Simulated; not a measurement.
# Na4O8In4, a composed functional: a self-consistent calculation at fixed positions

Program: an electronic-structure code (development build), plane waves with its own PAW datasets. The cell is a known structure type with other elements put in, at an estimated volume. It was generated, and needn't be a real material.

## Input

Lengths are in Å, energies in eV and positions fractional. Keys for the starting density, mixing and convergence are left out.

```yaml
crystal:
  lattice:
    - [5.674016, 0.0, 0.0]
    - [0.0, 7.436696, 0.0]
    - [0.0, 0.0, 5.467613]
  atoms:
    - { symbol: Na, position: [0.5659, 0.8769, 0.0111] }
    - { symbol: Na, position: [0.4341, 0.1231, 0.5111] }
    - { symbol: Na, position: [0.9341, 0.3769, 0.5111] }
    - { symbol: Na, position: [0.0659, 0.6231, 0.0111] }
    - { symbol: O, position: [0.3847, 0.1649, 0.08] }
    - { symbol: O, position: [0.6153, 0.8351, 0.58] }
    - { symbol: O, position: [0.1153, 0.6649, 0.58] }
    - { symbol: O, position: [0.8847, 0.3351, 0.08] }
    - { symbol: O, position: [0.9636, 0.9136, 0.1584] }
    - { symbol: O, position: [0.0364, 0.0864, 0.6584] }
    - { symbol: O, position: [0.5364, 0.4136, 0.6584] }
    - { symbol: O, position: [0.4636, 0.5864, 0.1584] }
    - { symbol: In, position: [0.0633, 0.126, 0.0] }
    - { symbol: In, position: [0.9367, 0.874, 0.5] }
    - { symbol: In, position: [0.4367, 0.626, 0.5] }
    - { symbol: In, position: [0.5633, 0.374, 0.0] }
kpoints:
  mp_grid: { grid: [3, 3, 4], shift: [0.5, 0.0, 0.0] }
magnetization:
  spin_polarized: false
scf:
  occupations: { method: cold, width: 0.0106 }
  lower_state_search: "off"
hamiltonian:
  pseudopotentials: { kind: paw }
  xc: { exchange: { pbe: 0.14, rpbe: 0.86 }, correlation: vwn5 }
basis:
  ecutwfc: 420
```

## Result

- Free energy: -33261.3885 eV per cell, -2078.8368 eV per atom (its zero depends on the PAW datasets)
- Energy extrapolated to zero smearing: -33261.3885 eV per cell
- Valence electrons: 136
- k-points at the start of the run: 12
- Spin: not polarised

Electrons near each atom are the smooth valence density's integral over a sphere (radii in Å: Na 1.40, O 0.95, In 1.40). The spheres may overlap, only waves up to 11 Å⁻¹ are summed, and the values aren't ionic charges.

| Atom | Electrons |
|---|---|
| Na 1 | 8.35 |
| Na 2 | 8.35 |
| Na 3 | 8.35 |
| Na 4 | 8.35 |
| O 5 | 5.86 |
| O 6 | 5.86 |
| O 7 | 5.86 |
| O 8 | 5.86 |
| O 9 | 5.88 |
| O 10 | 5.88 |
| O 11 | 5.88 |
| O 12 | 5.88 |
| In 13 | 12.67 |
| In 14 | 12.67 |
| In 15 | 12.67 |
| In 16 | 12.67 |

Long-wave Fourier components of the smooth valence density, as the integral over the cell of the density times exp(-iG·r), in electrons:

| h k l | d, Å | Re | Im |
|---|---|---|---|
| 1 1 0 | 4.511 | 15.3 | 0.00 |
| 1 -1 0 | 4.511 | 15.3 | 0.00 |
| 0 1 1 | 4.405 | 1.89 | -16.7 |
| 0 1 -1 | 4.405 | -1.89 | -16.7 |
| 0 2 0 | 3.718 | -0.07 | 0.00 |
| 1 1 1 | 3.480 | 0.60 | -4.86 |
| 1 1 -1 | 3.480 | -0.60 | -4.86 |
| 1 -1 1 | 3.480 | 0.60 | -4.86 |
| 1 -1 -1 | 3.480 | -0.60 | -4.86 |
| 1 2 0 | 3.110 | -38.0 | 0.00 |
| 1 -2 0 | 3.110 | 38.0 | 0.00 |
| 2 0 0 | 2.837 | 56.2 | 0.00 |
| 0 0 2 | 2.734 | 55.5 | -34.4 |
| 1 2 1 | 2.703 | 16.3 | -30.7 |

This state isn't known to be the ground state.
